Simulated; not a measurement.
# Mn4Ge2, a composed functional: a self-consistent calculation at fixed positions

Program: an electronic-structure code (development build), plane waves with its own PAW datasets. The cell is a known structure type with other elements put in, at an estimated volume. It was generated, and needn't be a real material.

## Input

Lengths are in Å, energies in eV and positions fractional. Keys for the starting density, mixing and convergence are left out.

```yaml
crystal:
  lattice:
    - [2.083284, 3.608351, 0.0]
    - [-2.083284, 3.608351, 0.0]
    - [0.0, 0.0, 5.176905]
  atoms:
    - { symbol: Mn, position: [0.3333, 0.3334, 0.75] }
    - { symbol: Mn, position: [0.6666, 0.6667, 0.25] }
    - { symbol: Mn, position: [0.0, 0.0, 0.0] }
    - { symbol: Mn, position: [0.0, 0.0, 0.5] }
    - { symbol: Ge, position: [0.3333, 0.3334, 0.25] }
    - { symbol: Ge, position: [0.6666, 0.6667, 0.75] }
kpoints:
  mp_grid: { grid: [5, 5, 4], shift: [0.0, 0.0, 0.5] }
magnetization:
  spin_polarized: false
scf:
  occupations: { method: fermi_dirac }
  lower_state_search: "off"
hamiltonian:
  pseudopotentials: { kind: paw }
  xc: { exchange: r2scan, correlation: pbe }
basis:
  ecutwfc: 500
```

## Result

- Free energy: -24214.6468 eV per cell, -4035.7745 eV per atom (its zero depends on the PAW datasets)
- Energy extrapolated to zero smearing: -24214.3954 eV per cell
- Valence electrons: 88
- k-points at the start of the run: 18
- Spin: not polarised

Electrons near each atom are the smooth valence density's integral over a sphere (radii in Å: Mn 1.40, Ge 1.40). The spheres may overlap, only waves up to 11 Å⁻¹ are summed, and the values aren't ionic charges.

| Atom | Electrons |
|---|---|
| Mn 1 | 14.89 |
| Mn 2 | 14.89 |
| Mn 3 | 14.59 |
| Mn 4 | 14.59 |
| Ge 5 | 13.37 |
| Ge 6 | 13.37 |

Long-wave Fourier components of the smooth valence density, as its integral over the cell times exp(-iG·r), in electrons:

| h k l | d, Å | Re | Im |
|---|---|---|---|
| 0 1 0 | 3.608 | 0.85 | 0.01 |
| 1 0 0 | 3.608 | 0.85 | -0.01 |
| 1 1 0 | 3.608 | 0.86 | 0.00 |
| 0 1 1 | 2.960 | 1.32 | 0.00 |
| 0 1 -1 | 2.960 | -1.32 | 0.00 |
| 1 0 1 | 2.960 | 1.32 | 0.00 |
| 1 0 -1 | 2.960 | -1.32 | 0.00 |
| 1 1 1 | 2.960 | -1.32 | 0.00 |
| 1 1 -1 | 2.960 | 1.32 | 0.00 |
| 0 0 2 | 2.588 | -17.9 | 0.00 |
| 0 1 2 | 2.103 | 31.1 | 0.00 |
| 0 1 -2 | 2.103 | 31.1 | 0.00 |
| 1 0 2 | 2.103 | 31.1 | 0.00 |
| 1 0 -2 | 2.103 | 31.1 | 0.00 |

This state isn't known to be the ground state.
